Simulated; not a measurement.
# Bi2O4ClGd, r2SCAN: a self-consistent calculation at fixed positions

Program: an electronic-structure code (development build), plane waves with its own PAW datasets. The cell is a slab in vacuum. It was generated, and needn't be a real material.

## Input

Lengths are in Å, energies in eV and positions fractional. Keys for the starting density, mixing and convergence are left out.

```yaml
crystal:
  lattice:
    - [3.822135, 0.0, 0.0]
    - [0.024382, 8.599044, 0.0]
    - [0.0, 0.0, 19.11521128]
  atoms:
    - { symbol: Bi, position: [0.543759, 0.694759, 0.55532796] }
    - { symbol: Bi, position: [0.513974, 0.285059, 0.54810632] }
    - { symbol: O, position: [0.012857, 0.845204, 0.55061222] }
    - { symbol: O, position: [0.55403, 0.842952, 0.45475609] }
    - { symbol: O, position: [0.016838, 0.16278, 0.54619561] }
    - { symbol: O, position: [0.513779, 0.159688, 0.44467204] }
    - { symbol: Cl, position: [0.021132, 0.488253, 0.45775096] }
    - { symbol: Gd, position: [0.033608, 0.003275, 0.45649282] }
kpoints:
  mp_grid: { grid: [5, 2, 1], shift: [0.0, 0.5, 0.0] }
magnetization:
  spin_polarized: true
scf:
  occupations: { method: fermi_dirac }
hamiltonian:
  pseudopotentials: { kind: paw }
  xc: r2scan
efield:
  axis: 3
  dipole_correction: true
basis:
  ecutwfc: 500
```

## Result

- Free energy: -37528.1769 eV per cell, -4691.0221 eV per atom (its zero depends on the PAW datasets)
- Energy extrapolated to zero smearing: -37528.1765 eV per cell
- Valence electrons: 79
- k-points at the start of the run: 5
- Spin: collinear
- Total spin moment of the cell: about 7.0 μB

Electrons near each atom are the smooth valence density's integral over a sphere (radii in Å: Bi 1.40, O 0.95, Cl 1.28, Gd 1.40). The spheres may overlap, only waves up to 11 Å⁻¹ are summed, and the values aren't ionic charges. The spin moments are the program's own, from other spheres that don't overlap.

| Atom | Electrons | Spin moment, μB |
|---|---|---|
| Bi 1 | 12.58 | 0.00 |
| Bi 2 | 12.69 | 0.00 |
| O 3 | 5.61 | -0.01 |
| O 4 | 5.60 | -0.02 |
| O 5 | 5.72 | -0.01 |
| O 6 | 5.62 | -0.01 |
| Cl 7 | 6.13 | 0.00 |
| Gd 8 | 15.80 | 6.81 |

Long-wave Fourier components of the smooth valence density, as its integral over the cell times exp(-iG·r), in electrons:

| h k l | d, Å | Re | Im |
|---|---|---|---|
| 0 0 1 | 19.115 | -74.3 | 2.55 |
| 0 0 2 | 9.558 | 61.2 | -4.29 |
| 0 1 0 | 8.599 | 15.2 | -1.49 |
| 0 1 1 | 7.842 | -15.5 | -3.43 |
| 0 1 -1 | 7.842 | -13.5 | 6.49 |
| 0 1 2 | 6.393 | 14.2 | 7.51 |
| 0 1 -2 | 6.393 | 10.9 | -10.7 |
| 0 0 3 | 6.372 | -42.6 | 4.78 |
| 0 1 3 | 5.120 | -11.3 | -10.3 |
| 0 1 -3 | 5.120 | -7.95 | 13.5 |
| 0 0 4 | 4.779 | 22.0 | -4.03 |
| 0 2 0 | 4.300 | -8.11 | -1.69 |
| 0 2 1 | 4.195 | 7.82 | -8.58 |
| 0 2 -1 | 4.195 | 6.86 | 11.4 |

This state isn't known to be the ground state.
